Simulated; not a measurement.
# MgPbLi2, HSE06: a self-consistent calculation at fixed positions

Program: an electronic-structure code (development build), plane waves with its own PAW datasets. The cell matches entry 1522014 of the Crystallography Open Database, at 1.008 times its volume per atom.

## Input

Lengths are in Å, energies in eV and positions fractional. Keys for the starting density, mixing and convergence are left out.

```yaml
crystal:
  lattice:
    - [0.0, 3.399806, 3.399806]
    - [3.399806, 0.0, 3.399806]
    - [3.399806, 3.399806, 0.0]
  atoms:
    - { symbol: Mg, position: [0.0, 0.0, 0.0] }
    - { symbol: Pb, position: [0.5, 0.5, 0.5] }
    - { symbol: Li, position: [0.25, 0.25, 0.25] }
    - { symbol: Li, position: [0.75, 0.75, 0.75] }
kpoints:
  mp_grid: { grid: [3, 3, 3], shift: [0, 0, 0] }
magnetization:
  spin_polarized: false
scf:
  occupations: { method: fermi_dirac }
hamiltonian:
  pseudopotentials: { kind: paw }
  xc: hse06
basis:
  ecutwfc: 420
```

## Result

The hybrid ran on the mesh above. Its free energy and density were then corrected to a 5×5×5 mesh, by adding the change that a PBE run showed between the two meshes.

- Free energy: -14244.7674 eV per cell, -3561.1918 eV per atom (its zero depends on the PAW datasets)
- Valence electrons: 30
- k-points at the start of the run: 4
- Spin: not polarised

Electrons near each atom are the smooth valence density's integral over a sphere (radii in Å: Mg 1.40, Pb 1.40, Li 1.40). The spheres may overlap, only waves up to 11 Å⁻¹ are summed, and the values aren't ionic charges.

| Atom | Electrons |
|---|---|
| Mg 1 | 8.78 |
| Pb 2 | 12.11 |
| Li 3 | 2.71 |
| Li 4 | 2.71 |

Long-wave Fourier components of the smooth valence density, as its integral over the cell times exp(-iG·r), in electrons:

| h k l | d, Å | Re | Im |
|---|---|---|---|
| 0 1 0 | 3.926 | -1.69 | 0.00 |
| 1 0 0 | 3.926 | -1.69 | 0.00 |
| 0 0 1 | 3.926 | -1.69 | 0.00 |
| 1 1 1 | 3.926 | -1.69 | 0.00 |
| 1 1 0 | 3.400 | 11.9 | 0.00 |
| 0 1 1 | 3.400 | 11.9 | 0.00 |
| 1 0 1 | 3.400 | 11.9 | 0.00 |
| 1 -1 0 | 2.404 | 15.2 | 0.00 |
| 1 2 1 | 2.404 | 15.2 | 0.00 |
| 2 1 1 | 2.404 | 15.2 | 0.00 |
| 0 1 -1 | 2.404 | 15.2 | 0.00 |
| 1 0 -1 | 2.404 | 15.2 | 0.00 |
| 1 1 2 | 2.404 | 15.2 | 0.00 |
| 0 2 1 | 2.050 | 1.46 | 0.00 |

This state isn't known to be the ground state.
